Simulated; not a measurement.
# Rh, r2SCAN +U: a self-consistent calculation at fixed positions

Program: an electronic-structure code (development build), plane waves with its own PAW datasets. The system is an isolated atom, molecule or cluster in a periodic box.

## Input

Lengths are in Å, energies in eV and positions fractional. Keys for the starting density, mixing and convergence are left out.

```yaml
crystal:
  lattice:
    - [9.144797, 0.0, 0.0]
    - [0.0, 10.274779, 0.0]
    - [0.0, 0.0, 9.176839]
  atoms:
    - { symbol: Rh, position: [0.797312, 0.549213, 0.449315] }
kpoints:
  mp_grid: { grid: [1, 1, 1], shift: [0.0, 0.0, 0.0] }
magnetization:
  spin_polarized: false
scf:
  occupations: { method: fermi_dirac }
  lower_state_search: "off"
hamiltonian:
  pseudopotentials: { kind: paw }
  xc: r2scan
  hubbard:
    projectors: all-electron-ortho-atomic
    sites: [{ species: Rh, l: d, u: 4.5, j: 0.89 }]
basis:
  ecutwfc: 500
```

## Result

- Free energy: -6407.1436 eV per cell, -6407.1436 eV per atom (its zero depends on the PAW datasets)
- Energy extrapolated to zero smearing: -6407.0234 eV per cell
- Valence electrons: 17
- k-points at the start of the run: 1
- Spin: not polarised

Electrons near each atom are the smooth valence density's integral over a sphere (radii in Å: Rh 1.40). The spheres may overlap, only waves up to 11 Å⁻¹ are summed, and the values aren't ionic charges.

| Atom | Electrons |
|---|---|
| Rh 1 | 15.88 |

Eigenvalues of the Hubbard occupation matrices (for one spin):

- Rh 1 4d: 0.76 0.76 0.99 0.99 1.00

Long-wave Fourier components of the smooth valence density, as its integral over the cell times exp(-iG·r), in electrons:

| h k l | d, Å | Re | Im |
|---|---|---|---|
| 0 1 0 | 10.275 | -15.5 | 4.96 |
| 0 0 1 | 9.177 | -15.3 | -5.04 |
| 1 0 0 | 9.145 | 4.72 | 15.4 |
| 0 1 1 | 6.844 | 15.5 | 0.14 |
| 0 1 -1 | 6.844 | 12.5 | -9.08 |
| 1 1 0 | 6.831 | -8.82 | -12.7 |
| 1 -1 0 | 6.831 | 0.18 | -15.5 |
| 1 0 1 | 6.478 | 0.32 | -15.3 |
| 1 0 -1 | 6.478 | -8.84 | -12.5 |
| 1 1 1 | 5.480 | 4.18 | 14.1 |
| 1 1 -1 | 5.480 | 11.7 | 8.85 |
| 1 -1 1 | 5.480 | -4.77 | 13.9 |
| 1 -1 -1 | 5.480 | 4.44 | 14.0 |
| 0 2 0 | 5.137 | 11.7 | -8.36 |

A later search on this cell and these settings reached a state 119 meV per atom lower, so the state above isn't the ground state.
